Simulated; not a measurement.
# HNd, PBE: a self-consistent calculation at fixed positions

Program: an electronic-structure code (development build), plane waves with its own PAW datasets. The cell is a known structure type with other elements put in, at an estimated volume. It was generated, and needn't be a real material.

## Input

Lengths are in Å, energies in eV and positions fractional. Keys for the starting density, mixing and convergence are left out.

```yaml
crystal:
  lattice:
    - [0.0, 2.525174, 2.525174]
    - [2.525174, 0.0, 2.525174]
    - [2.525174, 2.525174, 0.0]
  atoms:
    - { symbol: H, position: [0.0, 0.0, 0.0] }
    - { symbol: Nd, position: [0.5, 0.5, 0.5] }
kpoints:
  mp_grid: { grid: [6, 6, 6], shift: [0.0, 0.0, 0.0] }
magnetization:
  spin_polarized: false
scf:
  occupations: { method: fermi_dirac }
  lower_state_search: "off"
hamiltonian:
  pseudopotentials: { kind: paw }
  xc: pbe
basis:
  ecutwfc: 420
```

## Result

- Free energy: -7346.1865 eV per cell, -3673.0932 eV per atom (its zero depends on the PAW datasets)
- Energy extrapolated to zero smearing: -7345.9302 eV per cell
- Valence electrons: 15
- k-points at the start of the run: 16
- Spin: not polarised

Electrons near each atom are the smooth valence density's integral over a sphere (radii in Å: H 0.66, Nd 1.40). The spheres may overlap, only waves up to 11 Å⁻¹ are summed, and the values aren't ionic charges.

| Atom | Electrons |
|---|---|
| H 1 | 0.64 |
| Nd 2 | 11.62 |

Long-wave Fourier components of the smooth valence density, as its integral over the cell times exp(-iG·r), in electrons:

| h k l | d, Å | Re | Im |
|---|---|---|---|
| 0 0 1 | 2.916 | -5.61 | 0.00 |
| 0 1 0 | 2.916 | -5.61 | 0.00 |
| 1 0 0 | 2.916 | -5.61 | 0.00 |
| 1 1 1 | 2.916 | -5.61 | 0.00 |
| 0 1 1 | 2.525 | 5.65 | 0.00 |
| 1 0 1 | 2.525 | 5.65 | 0.00 |
| 1 1 0 | 2.525 | 5.65 | 0.00 |
| 0 1 -1 | 1.786 | 2.66 | 0.00 |
| 1 0 -1 | 1.786 | 2.66 | 0.00 |
| 1 1 2 | 1.786 | 2.66 | 0.00 |
| 1 -1 0 | 1.786 | 2.66 | 0.00 |
| 1 2 1 | 1.786 | 2.66 | 0.00 |
| 2 1 1 | 1.786 | 2.66 | 0.00 |
| 0 1 2 | 1.523 | -0.85 | 0.00 |

This state isn't known to be the ground state.
